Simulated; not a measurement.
# Sr2PdN3, PBE +U with spin-orbit coupling: a self-consistent calculation at fixed positions

Program: an electronic-structure code (development build), plane waves with its own PAW datasets. The cell is a known structure type with other elements put in, at an estimated volume. It was generated, and needn't be a real material.

## Input

Lengths are in Å, energies in eV and positions fractional. Keys for the starting density, mixing and convergence are left out.

```yaml
crystal:
  lattice:
    - [0.0, 3.599252, 0.0]
    - [4.031894, 0.0, 0.0]
    - [2.015947, 1.799626, -6.52009]
  atoms:
    - { symbol: Sr, position: [0.355, 0.355, 0.29] }
    - { symbol: Sr, position: [0.645, 0.645, 0.71] }
    - { symbol: Pd, position: [0.0, 0.0, 0.0], spin: 1, spin_axis: [0.0, 1.0, 0.0] }
    - { symbol: "N", position: [0.0, 0.5, 0.0] }
    - { symbol: "N", position: [0.16, 0.16, 0.68] }
    - { symbol: "N", position: [0.84, 0.84, 0.32] }
kpoints:
  mp_grid: { grid: [5, 5, 3], shift: [0.0, 0.0, 0.0] }
magnetization:
  noncollinear: true
  spin_orbit: true
scf:
  occupations: { method: fermi_dirac }
hamiltonian:
  pseudopotentials: { kind: paw_fr }
  xc: pbe
  hubbard:
    projectors: all-electron-ortho-atomic
    sites: [{ species: Pd, l: d, u: 1.82, j: 0.88 }]
basis:
  ecutwfc: 420
```

## Result

- Free energy: -15215.7837 eV per cell, -2535.9639 eV per atom (its zero depends on the PAW datasets)
- Energy extrapolated to zero smearing: -15215.7141 eV per cell
- Valence electrons: 53
- k-points at the start of the run: 38
- Spin: spinor wavefunctions
- Total spin moment of the cell: about (0.0, 2.7, 0.0) μB

Electrons near each atom are the smooth valence density's integral over a sphere (radii in Å: Sr 1.40, Pd 1.40, N 1.02). The spheres may overlap, only waves up to 11 Å⁻¹ are summed, and the values aren't ionic charges. The spin moments are the program's own, under a smooth weight round each atom that overlaps its neighbours', so an atom can show some of a neighbour's spin and they needn't add up to the total.

| Atom | Electrons | Spin moment (x, y, z), μB |
|---|---|---|
| Sr 1 | 8.16 | 0.00, 0.04, 0.00 |
| Sr 2 | 8.16 | 0.00, 0.04, 0.00 |
| Pd 3 | 17.65 | -0.01, 0.39, 0.00 |
| N 4 | 4.77 | -0.01, 0.63, 0.00 |
| N 5 | 4.62 | -0.01, 0.69, 0.00 |
| N 6 | 4.62 | -0.01, 0.69, 0.00 |

Eigenvalues of the Hubbard occupation matrices (spin and orbital together):

- Pd 3 4d: 0.64 0.67 0.86 0.87 0.89 0.95 0.96 0.97 0.99 0.99

Long-wave Fourier components of the smooth valence density, as its integral over the cell times exp(-iG·r), in electrons:

| h k l | d, Å | Re | Im |
|---|---|---|---|
| 0 0 1 | 6.520 | 12.8 | 0.00 |
| 0 1 0 | 3.852 | 6.49 | 0.00 |
| 0 1 1 | 3.852 | 6.49 | 0.00 |
| 1 0 0 | 3.470 | 13.8 | 0.00 |
| 1 0 1 | 3.470 | 13.8 | 0.00 |
| 0 0 2 | 3.260 | 2.25 | 0.00 |
| 0 1 2 | 2.956 | 9.76 | 0.00 |
| 0 1 -1 | 2.956 | 9.76 | 0.00 |
| 1 0 2 | 2.772 | 15.3 | 0.00 |
| 1 0 -1 | 2.772 | 15.3 | 0.00 |
| 1 1 1 | 2.685 | 21.6 | 0.00 |
| 1 -1 0 | 2.685 | 21.6 | 0.00 |
| 1 1 0 | 2.483 | 2.66 | 0.00 |
| 1 1 2 | 2.483 | 2.66 | 0.00 |

This state isn't known to be the ground state.
